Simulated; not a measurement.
# SnNbV, PBE: a self-consistent calculation at fixed positions

Program: an electronic-structure code (development build), plane waves with its own PAW datasets. The cell is a known structure type with other elements put in, then strained and with its atoms displaced. It was generated, and needn't be a real material.

## Input

Lengths are in Å, energies in eV and positions fractional. Keys for the starting density, mixing and convergence are left out.

```yaml
crystal:
  lattice:
    - [0.011449, 3.004407, 3.051008]
    - [2.923074, -0.011906, 3.074362]
    - [2.935871, 3.040559, -0.024703]
  atoms:
    - { symbol: Sn, position: [0.24084, 0.241155, 0.271971] }
    - { symbol: Nb, position: [0.082132, 0.971329, 0.946975] }
    - { symbol: V, position: [0.482699, 0.497075, 0.462129] }
kpoints:
  mp_grid: { grid: [5, 5, 5], shift: [0.5, 0.5, 0.0] }
magnetization:
  spin_polarized: false
scf:
  occupations: { method: gaussian, width: 0.0635 }
  lower_state_search: "off"
hamiltonian:
  pseudopotentials: { kind: paw }
  xc: pbe
basis:
  ecutwfc: 420
```

## Result

- Free energy: -13485.3859 eV per cell, -4495.1286 eV per atom (its zero depends on the PAW datasets)
- Energy extrapolated to zero smearing: -13485.3821 eV per cell
- Valence electrons: 40
- k-points at the start of the run: 63
- Spin: not polarised

Electrons near each atom are the smooth valence density's integral over a sphere (radii in Å: Sn 1.40, Nb 1.40, V 1.40). The spheres may overlap, only waves up to 11 Å⁻¹ are summed, and the values aren't ionic charges.

| Atom | Electrons |
|---|---|
| Sn 1 | 13.13 |
| Nb 2 | 11.65 |
| V 3 | 12.40 |

Long-wave Fourier components of the smooth valence density, as its integral over the cell times exp(-iG·r), in electrons:

| h k l | d, Å | Re | Im |
|---|---|---|---|
| 0 0 1 | 3.500 | -2.78 | -8.71 |
| 0 1 0 | 3.480 | -0.94 | -7.91 |
| 1 1 1 | 3.463 | -0.48 | 5.78 |
| 1 0 0 | 3.445 | -1.77 | -14.1 |
| 1 1 0 | 3.075 | 6.69 | -2.18 |
| 1 0 1 | 3.028 | 6.40 | 2.30 |
| 0 1 1 | 2.924 | 5.66 | 6.01 |
| 0 1 -1 | 2.175 | 16.0 | -0.90 |
| 2 1 1 | 2.141 | 14.8 | 0.89 |
| 1 0 -1 | 2.119 | 14.3 | -2.79 |
| 1 2 1 | 2.118 | 15.2 | 3.16 |
| 1 1 2 | 2.112 | 14.3 | 3.83 |
| 1 -1 0 | 2.095 | 14.7 | -2.05 |
| 1 1 -1 | 1.852 | -1.49 | -5.74 |

This state isn't known to be the ground state.
